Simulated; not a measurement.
# CuCoP2O6, PBE: a self-consistent calculation at fixed positions

Program: an electronic-structure code (development build), plane waves with its own PAW datasets. The cell is a crystal's, with a point defect. It was generated, and needn't be a real material.

## Input

Lengths are in Å, energies in eV and positions fractional. Keys for the starting density, mixing and convergence are left out.

```yaml
crystal:
  lattice:
    - [1.57145, -4.072231, 0.056928]
    - [2.741795, 2.120176, 4.171996]
    - [-2.541688, -2.15917, 4.080627]
  atoms:
    - { symbol: Cu, position: [0.688873, 0.908072, 0.522065], spin: 1.0 }
    - { symbol: Co, position: [0.721803, 0.28044, 0.927181], spin: -3.0 }
    - { symbol: P, position: [0.332073, 0.394334, 0.396866], spin: 0.0 }
    - { symbol: P, position: [0.097335, 0.798485, 0.007331], spin: 0.0 }
    - { symbol: O, position: [0.060742, 0.240535, 0.570142], spin: 0.0 }
    - { symbol: O, position: [0.441956, 0.230292, 0.262303], spin: 0.0 }
    - { symbol: O, position: [0.575336, 0.543095, 0.559041], spin: 0.0 }
    - { symbol: O, position: [0.238165, 0.521943, 0.162918], spin: 0.0 }
    - { symbol: O, position: [0.455814, 0.01509, 0.806073], spin: 0.0 }
    - { symbol: O, position: [0.928867, 0.955378, 0.14894], spin: 0.0 }
kpoints:
  mp_grid: { grid: [4, 4, 4], shift: [0.0, 0.5, 0.5] }
magnetization:
  spin_polarized: true
scf:
  occupations: { method: fermi_dirac, width: 0.0311 }
hamiltonian:
  pseudopotentials: { kind: paw }
  xc: pbe
basis:
  ecutwfc: 420
```

## Result

- Free energy: -16659.5640 eV per cell, -1665.9564 eV per atom (its zero depends on the PAW datasets)
- Energy extrapolated to zero smearing: -16659.5589 eV per cell
- Valence electrons: 82
- k-points at the start of the run: 32
- Spin: collinear
- Total spin moment of the cell: about -2.1 μB

Electrons near each atom are the smooth valence density's integral over a sphere (radii in Å: Cu 1.40, Co 1.39, P 1.39, O 0.95). The spheres may overlap, only waves up to 11 Å⁻¹ are summed, and the values aren't ionic charges. The spin moments are the program's own, from other spheres that don't overlap.

| Atom | Electrons | Spin moment, μB |
|---|---|---|
| Cu 1 | 18.89 | 0.48 |
| Co 2 | 16.39 | -2.23 |
| P 3 | 11.89 | 0.00 |
| P 4 | 6.98 | 0.00 |
| O 5 | 6.13 | 0.00 |
| O 6 | 6.22 | -0.03 |
| O 7 | 5.73 | 0.04 |
| O 8 | 6.01 | -0.01 |
| O 9 | 5.74 | 0.00 |
| O 10 | 6.00 | 0.01 |

Long-wave Fourier components of the smooth valence density, as its integral over the cell times exp(-iG·r), in electrons:

| h k l | d, Å | Re | Im |
|---|---|---|---|
| 0 1 0 | 5.188 | 10.8 | -12.0 |
| 0 0 1 | 4.994 | -5.29 | 1.90 |
| 1 0 0 | 4.151 | -12.2 | 19.3 |
| 0 1 1 | 4.123 | -4.35 | -7.60 |
| 1 0 1 | 3.701 | -4.19 | -8.68 |
| 1 -1 0 | 3.667 | -0.73 | 11.6 |
| 0 1 -1 | 3.233 | -9.72 | -16.3 |
| 1 -1 1 | 3.046 | -19.7 | -31.7 |
| 1 1 1 | 2.981 | 36.9 | 1.39 |
| 1 1 0 | 2.936 | 0.26 | 13.8 |
| 1 -1 -1 | 2.873 | -19.8 | -9.33 |
| 1 0 -1 | 2.849 | 16.8 | 0.32 |
| 0 2 0 | 2.594 | 0.70 | 15.0 |
| 0 2 1 | 2.566 | -11.2 | -8.82 |

This state isn't known to be the ground state.
